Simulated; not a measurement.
# GdNi2Al3, PBE: a self-consistent calculation at fixed positions

Program: an electronic-structure code (development build), plane waves with its own PAW datasets. The cell is a known structure type with other elements put in, then strained and with its atoms displaced. It was generated, and needn't be a real material.

## Input

Lengths are in Å, energies in eV and positions fractional. Keys for the starting density, mixing and convergence are left out.

```yaml
crystal:
  lattice:
    - [5.334909, -0.156725, -0.045251]
    - [-2.803182, 4.888995, 0.139727]
    - [-0.035195, 0.105169, 4.134047]
  atoms:
    - { symbol: Gd, position: [0.009086, 0.009324, 0.968292] }
    - { symbol: Ni, position: [0.308387, 0.648701, 0.983668] }
    - { symbol: Ni, position: [0.668549, 0.34958, 0.989464] }
    - { symbol: Al, position: [0.516546, 0.007673, 0.494] }
    - { symbol: Al, position: [0.491901, 0.475081, 0.495959] }
    - { symbol: Al, position: [0.991288, 0.497884, 0.499394] }
kpoints:
  mp_grid: { grid: [4, 4, 4], shift: [0.0, 0.0, 0.0] }
magnetization:
  spin_polarized: false
scf:
  occupations: { method: fermi_dirac }
  lower_state_search: "off"
hamiltonian:
  pseudopotentials: { kind: paw }
  xc: pbe
basis:
  ecutwfc: 420
```

## Result

- Free energy: -22620.1986 eV per cell, -3770.0331 eV per atom (its zero depends on the PAW datasets)
- Energy extrapolated to zero smearing: -22619.7272 eV per cell
- Valence electrons: 63
- k-points at the start of the run: 36
- Spin: not polarised

Electrons near each atom are the smooth valence density's integral over a sphere (radii in Å: Gd 1.40, Ni 1.38, Al 1.40). The spheres may overlap, only waves up to 11 Å⁻¹ are summed, and the values aren't ionic charges.

| Atom | Electrons |
|---|---|
| Gd 1 | 15.80 |
| Ni 2 | 17.56 |
| Ni 3 | 17.66 |
| Al 4 | 2.17 |
| Al 5 | 2.23 |
| Al 6 | 2.32 |

Long-wave Fourier components of the smooth valence density, as its integral over the cell times exp(-iG·r), in electrons:

| h k l | d, Å | Re | Im |
|---|---|---|---|
| 0 1 0 | 4.800 | -6.43 | -1.31 |
| 1 -1 0 | 4.775 | -2.86 | -1.16 |
| 1 0 0 | 4.550 | -1.15 | -1.60 |
| 0 0 1 | 4.130 | 39.8 | 5.15 |
| 0 1 1 | 3.209 | -5.28 | 0.18 |
| 1 -1 -1 | 3.184 | -1.51 | -1.89 |
| 1 0 1 | 3.074 | 0.04 | -0.29 |
| 1 -1 1 | 3.067 | -2.43 | 0.13 |
| 0 1 -1 | 3.057 | -4.88 | -1.32 |
| 1 0 -1 | 3.042 | -1.31 | -2.65 |
| 1 -2 0 | 2.815 | 35.6 | 2.34 |
| 1 1 0 | 2.677 | 34.2 | 0.95 |
| 2 -1 0 | 2.664 | 34.4 | 3.01 |
| 0 2 0 | 2.400 | 1.27 | -1.05 |

This state isn't known to be the ground state.
